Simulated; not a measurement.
# ReBr6Nb2, PBE with spin-orbit coupling: a self-consistent calculation at fixed positions

Program: an electronic-structure code (development build), plane waves with its own PAW datasets. The cell is a known structure type with other elements put in, then strained and with its atoms displaced. It was generated, and needn't be a real material.

## Input

Lengths are in Å, energies in eV and positions fractional. Keys for the starting density, mixing and convergence are left out.

```yaml
crystal:
  lattice:
    - [0.091435, 4.994287, 5.124773]
    - [5.011228, 0.102788, 5.11342]
    - [4.999044, 4.970751, 0.114972]
  atoms:
    - { symbol: Re, position: [0.998829, 0.995466, 0.998779] }
    - { symbol: Br, position: [0.770973, 0.232234, 0.248579] }
    - { symbol: Br, position: [0.246517, 0.80187, 0.207075] }
    - { symbol: Br, position: [0.229341, 0.762651, 0.758699] }
    - { symbol: Br, position: [0.765431, 0.224005, 0.7775] }
    - { symbol: Br, position: [0.227945, 0.245826, 0.769661] }
    - { symbol: Br, position: [0.752413, 0.742506, 0.251973] }
    - { symbol: Nb, position: [0.246965, 0.238789, 0.25348] }
    - { symbol: Nb, position: [0.75913, 0.714182, 0.740286] }
kpoints:
  mp_grid: { grid: [3, 3, 3], shift: [0.0, 0.5, 0.5] }
magnetization:
  noncollinear: true
  spin_orbit: true
scf:
  occupations: { method: fermi_dirac }
hamiltonian:
  pseudopotentials: { kind: paw_fr }
  xc: pbe
basis:
  ecutwfc: 420
```

## Result

- Free energy: -36694.5497 eV per cell, -4077.1722 eV per atom (its zero depends on the PAW datasets)
- Energy extrapolated to zero smearing: -36694.1973 eV per cell
- Valence electrons: 83
- k-points at the start of the run: 14
- Spin: spinor wavefunctions, with every site's spin moment under 0.01 μB

Electrons near each atom are the smooth valence density's integral over a sphere (radii in Å: Re 1.40, Br 1.40, Nb 1.40). The spheres may overlap, only waves up to 11 Å⁻¹ are summed, and the values aren't ionic charges.

| Atom | Electrons |
|---|---|
| Re 1 | 14.27 |
| Br 2 | 6.15 |
| Br 3 | 6.28 |
| Br 4 | 6.19 |
| Br 5 | 6.31 |
| Br 6 | 6.14 |
| Br 7 | 6.08 |
| Nb 8 | 10.82 |
| Nb 9 | 10.82 |

Long-wave Fourier components of the smooth valence density, as its integral over the cell times exp(-iG·r), in electrons:

| h k l | d, Å | Re | Im |
|---|---|---|---|
| 1 1 1 | 5.873 | 14.7 | 0.77 |
| 1 0 0 | 5.731 | 16.2 | 0.11 |
| 0 1 0 | 5.713 | 14.4 | -0.08 |
| 0 0 1 | 5.697 | 15.0 | 0.13 |
| 1 1 0 | 5.060 | 2.38 | -4.18 |
| 0 1 1 | 4.958 | 2.74 | -3.43 |
| 1 0 1 | 4.929 | 2.65 | -0.23 |
| 1 2 1 | 3.578 | 16.9 | 3.70 |
| 2 1 1 | 3.576 | 17.9 | 2.64 |
| 1 1 2 | 3.523 | 17.7 | 3.26 |
| 1 0 -1 | 3.506 | 17.8 | -2.32 |
| 0 1 -1 | 3.487 | 18.4 | 2.58 |
| 1 -1 0 | 3.469 | 17.8 | -2.79 |
| 2 2 1 | 3.082 | 5.42 | 0.28 |

A later search on this cell and these settings reached a state 238 meV per atom lower, so the state above isn't the ground state.
